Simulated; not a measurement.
# Ru2, PBE: a self-consistent calculation at fixed positions

Program: an electronic-structure code (development build), plane waves with its own PAW datasets. The system is an isolated atom, molecule or cluster in a periodic box.

## Input

Lengths are in Å, energies in eV and positions fractional. Keys for the starting density, mixing and convergence are left out.

```yaml
crystal:
  lattice:
    - [6.827928, 0.0, 0.0]
    - [0.0, 10.09305, 0.0]
    - [0.0, 0.0, 8.884486]
  atoms:
    - { symbol: Ru, position: [0.64978, 0.083433, 0.447062] }
    - { symbol: Ru, position: [0.5156, 0.007865, 0.094957] }
kpoints:
  mp_grid: { grid: [1, 1, 1], shift: [0.0, 0.0, 0.0] }
magnetization:
  spin_polarized: false
scf:
  occupations: { method: fermi_dirac }
  lower_state_search: "off"
hamiltonian:
  pseudopotentials: { kind: paw }
  xc: pbe
basis:
  ecutwfc: 420
```

## Result

- Free energy: -11742.7946 eV per cell, -5871.3973 eV per atom (its zero depends on the PAW datasets)
- Energy extrapolated to zero smearing: -11742.2896 eV per cell
- Valence electrons: 32
- k-points at the start of the run: 1
- Spin: not polarised

Electrons near each atom are the smooth valence density's integral over a sphere (radii in Å: Ru 1.40). The spheres may overlap, only waves up to 11 Å⁻¹ are summed, and the values aren't ionic charges.

| Atom | Electrons |
|---|---|
| Ru 1 | 14.47 |
| Ru 2 | 14.48 |

Long-wave Fourier components of the smooth valence density, as its integral over the cell times exp(-iG·r), in electrons:

| h k l | d, Å | Re | Im |
|---|---|---|---|
| 0 1 0 | 10.093 | 28.3 | -8.35 |
| 0 0 1 | 8.884 | -1.79 | -13.5 |
| 1 0 0 | 6.828 | -22.6 | 13.0 |
| 0 1 1 | 6.669 | -2.70 | -6.06 |
| 0 1 -1 | 6.669 | 2.84 | 18.2 |
| 1 1 0 | 5.655 | -14.9 | 15.6 |
| 1 -1 0 | 5.655 | -26.0 | 6.17 |
| 1 0 1 | 5.414 | 0.84 | 1.10 |
| 1 0 -1 | 5.414 | -7.87 | -19.3 |
| 0 2 0 | 5.046 | 19.7 | -12.7 |
| 1 1 1 | 4.771 | -3.80 | -2.79 |
| 1 1 -1 | 4.771 | -14.4 | -18.1 |
| 1 -1 1 | 4.771 | 2.59 | 6.77 |
| 1 -1 -1 | 4.771 | -1.57 | -15.5 |

This state isn't known to be the ground state.
